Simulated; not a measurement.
# Bi6B6, a composed functional: a self-consistent calculation at fixed positions

Program: an electronic-structure code (development build), plane waves with its own PAW datasets. The cell is a known structure type with other elements put in, then strained and with its atoms displaced. It was generated, and needn't be a real material.

## Input

Lengths are in Å, energies in eV and positions fractional. Keys for the starting density, mixing and convergence are left out.

```yaml
crystal:
  lattice:
    - [0.017015, 3.650617, 0.007976]
    - [7.746283, -1.788992, 0.009249]
    - [-2.339481, -0.030695, -9.051859]
  atoms:
    - { symbol: Bi, position: [0.44394, 0.909032, 0.159758] }
    - { symbol: Bi, position: [0.577339, 0.092783, 0.829837] }
    - { symbol: Bi, position: [0.176864, 0.322743, 0.55763] }
    - { symbol: Bi, position: [0.815524, 0.660274, 0.423958] }
    - { symbol: B, position: [0.743453, 0.504917, 0.206559] }
    - { symbol: B, position: [0.25965, 0.492245, 0.816884] }
    - { symbol: B, position: [0.457653, 0.886305, 0.421939] }
    - { symbol: B, position: [0.554602, 0.111928, 0.587906] }
    - { symbol: Bi, position: [0.144372, 0.313245, 0.175743] }
    - { symbol: Bi, position: [0.823504, 0.718503, 0.826768] }
    - { symbol: B, position: [0.870454, 0.720977, 0.073518] }
    - { symbol: B, position: [0.146473, 0.30359, 0.93635] }
kpoints:
  mp_grid: { grid: [5, 3, 2], shift: [0.0, 0.0, 0.0] }
magnetization:
  spin_polarized: false
scf:
  occupations: { method: fermi_dirac }
  lower_state_search: "off"
hamiltonian:
  pseudopotentials: { kind: paw }
  xc: { exchange: r2scan, correlation: pbesol }
basis:
  ecutwfc: 500
```

## Result

- Free energy: -75485.2881 eV per cell, -6290.4407 eV per atom (its zero depends on the PAW datasets)
- Energy extrapolated to zero smearing: -75485.1987 eV per cell
- Valence electrons: 108
- k-points at the start of the run: 16
- Spin: not polarised

Electrons near each atom are the smooth valence density's integral over a sphere (radii in Å: Bi 1.40, B 1.15). The spheres may overlap, only waves up to 11 Å⁻¹ are summed, and the values aren't ionic charges.

| Atom | Electrons |
|---|---|
| Bi 1 | 12.95 |
| Bi 2 | 12.93 |
| Bi 3 | 12.84 |
| Bi 4 | 13.00 |
| B 5 | 2.82 |
| B 6 | 2.45 |
| B 7 | 2.43 |
| B 8 | 2.55 |
| Bi 9 | 13.07 |
| Bi 10 | 12.93 |
| B 11 | 2.60 |
| B 12 | 2.61 |

Long-wave Fourier components of the smooth valence density, as its integral over the cell times exp(-iG·r), in electrons:

| h k l | d, Å | Re | Im |
|---|---|---|---|
| 0 0 1 | 9.048 | 3.60 | -1.27 |
| 0 1 0 | 7.505 | -1.10 | 0.03 |
| 0 1 -1 | 6.659 | 9.27 | -1.86 |
| 0 1 1 | 5.172 | 14.5 | 5.19 |
| 0 0 2 | 4.524 | -7.09 | 1.24 |
| 0 1 -2 | 4.394 | 11.5 | 0.01 |
| 0 2 -1 | 3.824 | -15.0 | 4.91 |
| 0 2 0 | 3.752 | -16.8 | 2.53 |
| 1 0 0 | 3.554 | -0.45 | 2.37 |
| 1 -1 0 | 3.541 | 3.53 | 3.32 |
| 0 1 2 | 3.504 | -23.2 | -2.20 |
| 1 0 -1 | 3.382 | 3.08 | 2.33 |
| 1 -1 1 | 3.361 | -4.02 | 3.05 |
| 0 2 -2 | 3.329 | -34.0 | 1.30 |

This state isn't known to be the ground state.
